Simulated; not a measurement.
# Rb2Cl6V2, r2SCAN: a self-consistent calculation at fixed positions

Program: an electronic-structure code (development build), plane waves with its own PAW datasets. The cell is strained, with displaced atoms. It was generated, and needn't be a real material.

## Input

Lengths are in Å, energies in eV and positions fractional. Keys for the starting density, mixing and convergence are left out.

```yaml
crystal:
  lattice:
    - [6.72667, -0.125767, 0.100422]
    - [-3.472252, 5.981788, -0.079747]
    - [0.08524, -0.028949, 5.971858]
  atoms:
    - { symbol: Rb, position: [0.331269, 0.684539, 0.728977] }
    - { symbol: Rb, position: [0.646257, 0.303522, 0.271181] }
    - { symbol: Cl, position: [0.175533, 0.337032, 0.221582] }
    - { symbol: Cl, position: [0.860889, 0.205454, 0.751319] }
    - { symbol: Cl, position: [0.617923, 0.798536, 0.276297] }
    - { symbol: Cl, position: [0.837699, 0.658573, 0.754458] }
    - { symbol: Cl, position: [0.189193, 0.819659, 0.242555] }
    - { symbol: Cl, position: [0.340122, 0.154914, 0.743] }
    - { symbol: V, position: [0.996926, 0.000265, 0.01559] }
    - { symbol: V, position: [0.972057, 0.99117, 0.510033] }
kpoints:
  mp_grid: { grid: [3, 3, 3], shift: [0.5, 0.0, 0.0] }
magnetization:
  spin_polarized: false
scf:
  occupations: { method: fermi_dirac }
  lower_state_search: "off"
hamiltonian:
  pseudopotentials: { kind: paw }
  xc: r2scan
basis:
  ecutwfc: 500
```

## Result

- Free energy: -18905.9288 eV per cell, -1890.5929 eV per atom (its zero depends on the PAW datasets)
- Energy extrapolated to zero smearing: -18905.6922 eV per cell
- Valence electrons: 86
- k-points at the start of the run: 14
- Spin: not polarised

Electrons near each atom are the smooth valence density's integral over a sphere (radii in Å: Rb 1.40, Cl 1.28, V 1.40). The spheres may overlap, only waves up to 11 Å⁻¹ are summed, and the values aren't ionic charges.

| Atom | Electrons |
|---|---|
| Rb 1 | 7.47 |
| Rb 2 | 7.46 |
| Cl 3 | 6.29 |
| Cl 4 | 6.28 |
| Cl 5 | 6.26 |
| Cl 6 | 6.27 |
| Cl 7 | 6.24 |
| Cl 8 | 6.26 |
| V 9 | 11.91 |
| V 10 | 11.89 |

Long-wave Fourier components of the smooth valence density, as its integral over the cell times exp(-iG·r), in electrons:

| h k l | d, Å | Re | Im |
|---|---|---|---|
| 0 0 1 | 5.970 | -1.60 | -0.23 |
| 1 -1 0 | 5.939 | 17.5 | 1.48 |
| 0 1 0 | 5.916 | 20.3 | 0.78 |
| 1 0 0 | 5.754 | 18.8 | -0.59 |
| 1 -1 1 | 4.275 | 1.28 | -1.63 |
| 0 1 -1 | 4.221 | 0.77 | -1.28 |
| 1 0 1 | 4.186 | 2.26 | 0.21 |
| 0 1 1 | 4.183 | -1.29 | -1.97 |
| 1 -1 -1 | 4.148 | 0.40 | -0.42 |
| 1 0 -1 | 4.101 | 2.26 | -5.63 |
| 1 -2 0 | 3.458 | 19.5 | 0.03 |
| 2 -1 0 | 3.361 | 19.3 | 4.20 |
| 1 1 0 | 3.348 | 18.8 | -0.59 |
| 1 -2 1 | 3.022 | -2.76 | -0.48 |

This state isn't known to be the ground state.
